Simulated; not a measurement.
# SeRb2Cl6, r2SCAN: a self-consistent calculation at fixed positions

Program: an electronic-structure code (development build), plane waves with its own PAW datasets. The cell is strained, with displaced atoms. It was generated, and needn't be a real material.

## Input

Lengths are in Å, energies in eV and positions fractional. Keys for the starting density, mixing and convergence are left out.

```yaml
crystal:
  lattice:
    - [0.015208, 5.151141, 5.058827]
    - [4.996542, 0.022505, 5.05153]
    - [5.008773, 5.156075, 0.010274]
  atoms:
    - { symbol: Se, position: [0.999369, 0.990205, 0.984479] }
    - { symbol: Rb, position: [0.232472, 0.249522, 0.200472] }
    - { symbol: Rb, position: [0.772318, 0.775576, 0.717133] }
    - { symbol: Cl, position: [0.763151, 0.295258, 0.225295] }
    - { symbol: Cl, position: [0.178215, 0.756331, 0.282542] }
    - { symbol: Cl, position: [0.193458, 0.81644, 0.759369] }
    - { symbol: Cl, position: [0.786946, 0.237496, 0.732037] }
    - { symbol: Cl, position: [0.225292, 0.246424, 0.73978] }
    - { symbol: Cl, position: [0.796233, 0.723555, 0.229538] }
kpoints:
  mp_grid: { grid: [3, 3, 3], shift: [0.0, 0.5, 0.0] }
magnetization:
  spin_polarized: false
scf:
  occupations: { method: fermi_dirac, width: 0.0949 }
  lower_state_search: "off"
hamiltonian:
  pseudopotentials: { kind: paw }
  xc: r2scan
basis:
  ecutwfc: 500
```

## Result

- Free energy: -18545.6010 eV per cell, -2060.6223 eV per atom (its zero depends on the PAW datasets)
- Energy extrapolated to zero smearing: -18545.6010 eV per cell
- Valence electrons: 76
- k-points at the start of the run: 14
- Spin: not polarised

Electrons near each atom are the smooth valence density's integral over a sphere (radii in Å: Se 1.40, Rb 1.40, Cl 1.28). The spheres may overlap, only waves up to 11 Å⁻¹ are summed, and the values aren't ionic charges.

| Atom | Electrons |
|---|---|
| Se 1 | 15.16 |
| Rb 2 | 7.45 |
| Rb 3 | 7.46 |
| Cl 4 | 6.19 |
| Cl 5 | 6.20 |
| Cl 6 | 6.43 |
| Cl 7 | 6.20 |
| Cl 8 | 6.19 |
| Cl 9 | 6.20 |

Long-wave Fourier components of the smooth valence density, as the integral over the cell of the density times exp(-iG·r), in electrons:

| h k l | d, Å | Re | Im |
|---|---|---|---|
| 1 1 1 | 5.863 | 12.5 | 1.70 |
| 0 0 1 | 5.847 | 14.4 | 1.44 |
| 1 0 0 | 5.839 | 24.7 | 0.86 |
| 0 1 0 | 5.828 | 15.5 | 0.16 |
| 1 0 1 | 5.142 | 11.7 | -0.12 |
| 1 1 0 | 5.050 | 10.9 | 0.81 |
| 0 1 1 | 4.995 | 11.7 | 4.84 |
| 2 1 1 | 3.609 | 13.5 | 1.12 |
| 0 1 -1 | 3.597 | 11.8 | -7.71 |
| 1 1 2 | 3.593 | 11.1 | 9.60 |
| 1 -1 0 | 3.573 | 14.6 | -5.93 |
| 1 2 1 | 3.552 | 13.4 | 6.69 |
| 1 0 -1 | 3.550 | 12.4 | -1.96 |
| 2 1 2 | 3.095 | 12.7 | 4.20 |

This state isn't known to be the ground state.
